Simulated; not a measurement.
# Cl2F4Sr2Bi2, r2SCANh: a self-consistent calculation at fixed positions

Program: an electronic-structure code (development build), plane waves with its own PAW datasets. The cell is a known structure type with other elements put in, at an estimated volume. It was generated, and needn't be a real material.

## Input

Lengths are in Å, energies in eV and positions fractional. Keys for the starting density, mixing and convergence are left out.

```yaml
crystal:
  lattice:
    - [5.675492, 0.0, 0.0]
    - [2.837746, -6.5404, 0.0]
    - [0.0, 0.0, -5.54405]
  atoms:
    - { symbol: Cl, position: [0.7445, 0.511, 0.75] }
    - { symbol: Cl, position: [0.2555, 0.489, 0.25] }
    - { symbol: F, position: [0.247, 0.0, 0.0] }
    - { symbol: F, position: [0.753, 0.0, 0.5] }
    - { symbol: F, position: [0.753, 0.0, 0.0] }
    - { symbol: F, position: [0.247, 0.0, 0.5] }
    - { symbol: Sr, position: [0.405, 0.19, 0.75] }
    - { symbol: Sr, position: [0.595, 0.81, 0.25] }
    - { symbol: Bi, position: [0.0739, 0.8522, 0.75] }
    - { symbol: Bi, position: [0.9261, 0.1478, 0.25] }
kpoints:
  mp_grid: { grid: [2, 2, 2], shift: [0, 0, 0] }
magnetization:
  spin_polarized: false
scf:
  occupations: { method: fermi_dirac }
hamiltonian:
  pseudopotentials: { kind: paw }
  xc: r2scanh
basis:
  ecutwfc: 500
```

## Result

The hybrid ran on the mesh above. Its free energy and density were then corrected to a 4×3×3 mesh, by adding the change that an r2SCAN run showed between the two meshes.

- Free energy: -37340.7088 eV per cell, -3734.0709 eV per atom (its zero depends on the PAW datasets)
- Valence electrons: 92
- k-points at the start of the run: 6
- Spin: not polarised

Electrons near each atom are the smooth valence density's integral over a sphere (radii in Å: Cl 1.28, F 0.96, Sr 1.40, Bi 1.40). The spheres may overlap, only waves up to 11 Å⁻¹ are summed, and the values aren't ionic charges.

| Atom | Electrons |
|---|---|
| Cl 1 | 6.18 |
| Cl 2 | 6.18 |
| F 3 | 6.86 |
| F 4 | 6.86 |
| F 5 | 6.86 |
| F 6 | 6.86 |
| Sr 7 | 8.07 |
| Sr 8 | 8.07 |
| Bi 9 | 12.89 |
| Bi 10 | 12.89 |

Long-wave Fourier components of the smooth valence density, as its integral over the cell times exp(-iG·r), in electrons:

| h k l | d, Å | Re | Im |
|---|---|---|---|
| 0 1 0 | 6.540 | 35.3 | 0.00 |
| 1 0 0 | 5.207 | 9.16 | 0.00 |
| 1 1 0 | 5.207 | 9.16 | 0.00 |
| 0 1 1 | 4.229 | -5.60 | 0.00 |
| 0 1 -1 | 4.229 | 5.60 | 0.00 |
| 1 0 1 | 3.795 | 6.00 | 0.00 |
| 1 0 -1 | 3.795 | -6.00 | 0.00 |
| 1 1 1 | 3.795 | -6.00 | 0.00 |
| 1 1 -1 | 3.795 | 6.00 | 0.00 |
| 1 2 0 | 3.458 | 6.66 | 0.00 |
| 1 -1 0 | 3.458 | 6.66 | 0.00 |
| 0 2 0 | 3.270 | 18.7 | 0.00 |
| 1 2 1 | 2.934 | -30.6 | 0.00 |
| 1 2 -1 | 2.934 | 30.6 | 0.00 |

This state isn't known to be the ground state.
